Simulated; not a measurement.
# F6NaYH2, a composed functional: a self-consistent calculation at fixed positions

Program: an electronic-structure code (development build), plane waves with its own PAW datasets. The cell is a known structure type with other elements put in, at an estimated volume. It was generated, and needn't be a real material.

## Input

Lengths are in Å, energies in eV and positions fractional. Keys for the starting density, mixing and convergence are left out.

```yaml
crystal:
  lattice:
    - [0.0, 3.775043, 3.775043]
    - [3.775043, 0.0, 3.775043]
    - [3.775043, 3.775043, 0.0]
  atoms:
    - { symbol: F, position: [0.756, 0.244, 0.244] }
    - { symbol: F, position: [0.244, 0.756, 0.244] }
    - { symbol: F, position: [0.244, 0.756, 0.756] }
    - { symbol: F, position: [0.756, 0.244, 0.756] }
    - { symbol: F, position: [0.244, 0.244, 0.756] }
    - { symbol: F, position: [0.756, 0.756, 0.244] }
    - { symbol: Na, position: [0.5, 0.5, 0.5] }
    - { symbol: "Y", position: [0.0, 0.0, 0.0] }
    - { symbol: H, position: [0.25, 0.25, 0.25] }
    - { symbol: H, position: [0.75, 0.75, 0.75] }
kpoints:
  mp_grid: { grid: [4, 4, 4], shift: [0.0, 0.0, 0.0] }
magnetization:
  spin_polarized: false
scf:
  occupations: { method: fermi_dirac }
  lower_state_search: "off"
hamiltonian:
  pseudopotentials: { kind: paw }
  xc: { exchange: b88, correlation: vwn5 }
basis:
  ecutwfc: 420
```

## Result

- Free energy: -10345.9146 eV per cell, -1034.5915 eV per atom (its zero depends on the PAW datasets)
- Energy extrapolated to zero smearing: -10345.7798 eV per cell
- Valence electrons: 64
- k-points at the start of the run: 8
- Spin: not polarised

Electrons near each atom are the smooth valence density's integral over a sphere (radii in Å: F 0.96, Na 1.40, Y 1.40, H 0.66). The spheres may overlap, only waves up to 11 Å⁻¹ are summed, and the values aren't ionic charges.

| Atom | Electrons |
|---|---|
| F 1 | 6.82 |
| F 2 | 6.82 |
| F 3 | 6.82 |
| F 4 | 6.82 |
| F 5 | 6.82 |
| F 6 | 6.82 |
| Na 7 | 9.93 |
| Y 8 | 11.52 |
| H 9 | 0.30 |
| H 10 | 0.30 |

Long-wave Fourier components of the smooth valence density, as its integral over the cell times exp(-iG·r), in electrons:

| h k l | d, Å | Re | Im |
|---|---|---|---|
| 1 1 1 | 4.359 | 1.24 | 0.00 |
| 0 1 0 | 4.359 | 1.24 | 0.00 |
| 1 0 0 | 4.359 | 1.24 | 0.00 |
| 0 0 1 | 4.359 | 1.24 | 0.00 |
| 0 1 1 | 3.775 | 25.2 | 0.00 |
| 1 0 1 | 3.775 | 25.2 | 0.00 |
| 1 1 0 | 3.775 | 25.2 | 0.00 |
| 1 1 2 | 2.669 | 1.50 | 0.00 |
| 1 2 1 | 2.669 | 1.50 | 0.00 |
| 1 -1 0 | 2.669 | 1.50 | 0.00 |
| 2 1 1 | 2.669 | 1.50 | 0.00 |
| 0 1 -1 | 2.669 | 1.50 | 0.00 |
| 1 0 -1 | 2.669 | 1.50 | 0.00 |
| 1 2 2 | 2.276 | -2.41 | 0.00 |

This state isn't known to be the ground state.
